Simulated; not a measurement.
# CaAl2Ge2, PBE: a self-consistent calculation at fixed positions

Program: an electronic-structure code (development build), plane waves with its own PAW datasets. The cell is strained, with displaced atoms. It was generated, and needn't be a real material.

## Input

Lengths are in Å, energies in eV and positions fractional. Keys for the starting density, mixing and convergence are left out.

```yaml
crystal:
  lattice:
    - [3.968009, 0.090722, -0.037235]
    - [-1.905437, 3.618719, 0.101265]
    - [-0.063992, 0.164011, 7.409908]
  atoms:
    - { symbol: Ca, position: [0.02115, 0.009179, 0.987282] }
    - { symbol: Al, position: [0.33223, 0.733095, 0.621206] }
    - { symbol: Al, position: [0.69722, 0.374697, 0.404998] }
    - { symbol: Ge, position: [0.29755, 0.717005, 0.243494] }
    - { symbol: Ge, position: [0.633555, 0.302128, 0.738545] }
kpoints:
  mp_grid: { grid: [5, 5, 3], shift: [0.0, 0.0, 0.5] }
magnetization:
  spin_polarized: false
scf:
  occupations: { method: fermi_dirac }
  lower_state_search: "off"
hamiltonian:
  pseudopotentials: { kind: paw }
  xc: pbe
basis:
  ecutwfc: 420
```

## Result

- Free energy: -11482.6888 eV per cell, -2296.5378 eV per atom (its zero depends on the PAW datasets)
- Energy extrapolated to zero smearing: -11482.6705 eV per cell
- Valence electrons: 44
- k-points at the start of the run: 38
- Spin: not polarised

Electrons near each atom are the smooth valence density's integral over a sphere (radii in Å: Ca 1.40, Al 1.40, Ge 1.40). The spheres may overlap, only waves up to 11 Å⁻¹ are summed, and the values aren't ionic charges.

| Atom | Electrons |
|---|---|
| Ca 1 | 8.53 |
| Al 2 | 2.17 |
| Al 3 | 2.11 |
| Ge 4 | 13.05 |
| Ge 5 | 13.27 |

Long-wave Fourier components of the smooth valence density, as its integral over the cell times exp(-iG·r), in electrons:

| h k l | d, Å | Re | Im |
|---|---|---|---|
| 0 0 1 | 7.403 | 4.80 | 0.95 |
| 0 0 2 | 3.702 | -14.8 | -1.45 |
| 0 1 0 | 3.659 | 0.05 | 0.20 |
| 1 0 0 | 3.553 | -4.65 | -3.04 |
| 1 -1 0 | 3.422 | -9.06 | -4.80 |
| 0 1 1 | 3.341 | 25.8 | 0.22 |
| 0 1 -1 | 3.222 | -12.4 | 1.17 |
| 1 0 1 | 3.209 | -9.78 | -5.25 |
| 1 0 -1 | 3.198 | 22.9 | 1.61 |
| 1 -1 -1 | 3.152 | -6.66 | -3.55 |
| 1 -1 1 | 3.062 | 19.0 | 4.60 |
| 0 1 2 | 2.663 | 9.55 | 0.56 |
| 1 0 2 | 2.569 | 13.2 | 3.22 |
| 1 -1 -2 | 2.562 | 17.1 | 0.83 |

This state isn't known to be the ground state.
